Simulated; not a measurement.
# Si2Os2Ho, PBE: a self-consistent calculation at fixed positions

Program: an electronic-structure code (development build), plane waves with its own PAW datasets. The cell is strained, with displaced atoms. It was generated, and needn't be a real material.

## Input

Lengths are in Å, energies in eV and positions fractional. Keys for the starting density, mixing and convergence are left out.

```yaml
crystal:
  lattice:
    - [0.019441, 4.241096, 0.075573]
    - [4.102375, 0.019441, 0.075443]
    - [1.972501, 2.04171, -4.725184]
  atoms:
    - { symbol: Si, position: [0.494665, 0.442988, 0.216651] }
    - { symbol: Si, position: [0.636164, 0.624592, 0.772375] }
    - { symbol: Os, position: [0.764509, 0.212323, 0.458683] }
    - { symbol: Os, position: [0.283356, 0.736219, 0.486037] }
    - { symbol: Ho, position: [0.969372, 0.107371, 0.902483] }
kpoints:
  mp_grid: { grid: [5, 5, 4], shift: [0.0, 0.5, 0.5] }
magnetization:
  spin_polarized: true
scf:
  occupations: { method: fermi_dirac, width: 0.0296 }
hamiltonian:
  pseudopotentials: { kind: paw }
  xc: pbe
basis:
  ecutwfc: 420
```

## Result

- Free energy: -35359.1391 eV per cell, -7071.8278 eV per atom (its zero depends on the PAW datasets)
- Energy extrapolated to zero smearing: -35359.1330 eV per cell
- Valence electrons: 61
- k-points at the start of the run: 50
- Spin: collinear
- Total spin moment of the cell: about 3.8 μB

Electrons near each atom are the smooth valence density's integral over a sphere (radii in Å: Si 1.40, Os 1.40, Ho 1.40). The spheres may overlap, only waves up to 11 Å⁻¹ are summed, and the values aren't ionic charges. The spin moments are the program's own, from other spheres that don't overlap.

| Atom | Electrons | Spin moment, μB |
|---|---|---|
| Si 1 | 4.83 | 0.00 |
| Si 2 | 4.10 | 0.00 |
| Os 3 | 15.23 | 0.03 |
| Os 4 | 15.11 | 0.03 |
| Ho 5 | 19.12 | 3.71 |

Long-wave Fourier components of the smooth valence density, as its integral over the cell times exp(-iG·r), in electrons:

| h k l | d, Å | Re | Im |
|---|---|---|---|
| 0 0 1 | 4.796 | -10.0 | 5.52 |
| 1 0 0 | 3.930 | 11.0 | 4.68 |
| 1 0 1 | 3.826 | 12.1 | 12.2 |
| 0 1 0 | 3.821 | 10.7 | -8.86 |
| 0 1 1 | 3.721 | 9.67 | -1.70 |
| 1 1 1 | 2.959 | -2.36 | -2.75 |
| 1 -1 0 | 2.935 | -6.38 | 15.2 |
| 1 0 -1 | 2.598 | 11.0 | -4.97 |
| 1 1 0 | 2.579 | 26.3 | -5.72 |
| 0 1 -1 | 2.567 | 3.95 | -11.6 |
| 1 0 2 | 2.510 | -0.89 | 10.6 |
| 1 -1 1 | 2.505 | 15.5 | 9.56 |
| 1 -1 -1 | 2.502 | 24.5 | -3.93 |
| 0 1 2 | 2.478 | 13.6 | 7.64 |

This state isn't known to be the ground state. An open f shell has many self-consistent states, and a run often ends in a higher one.
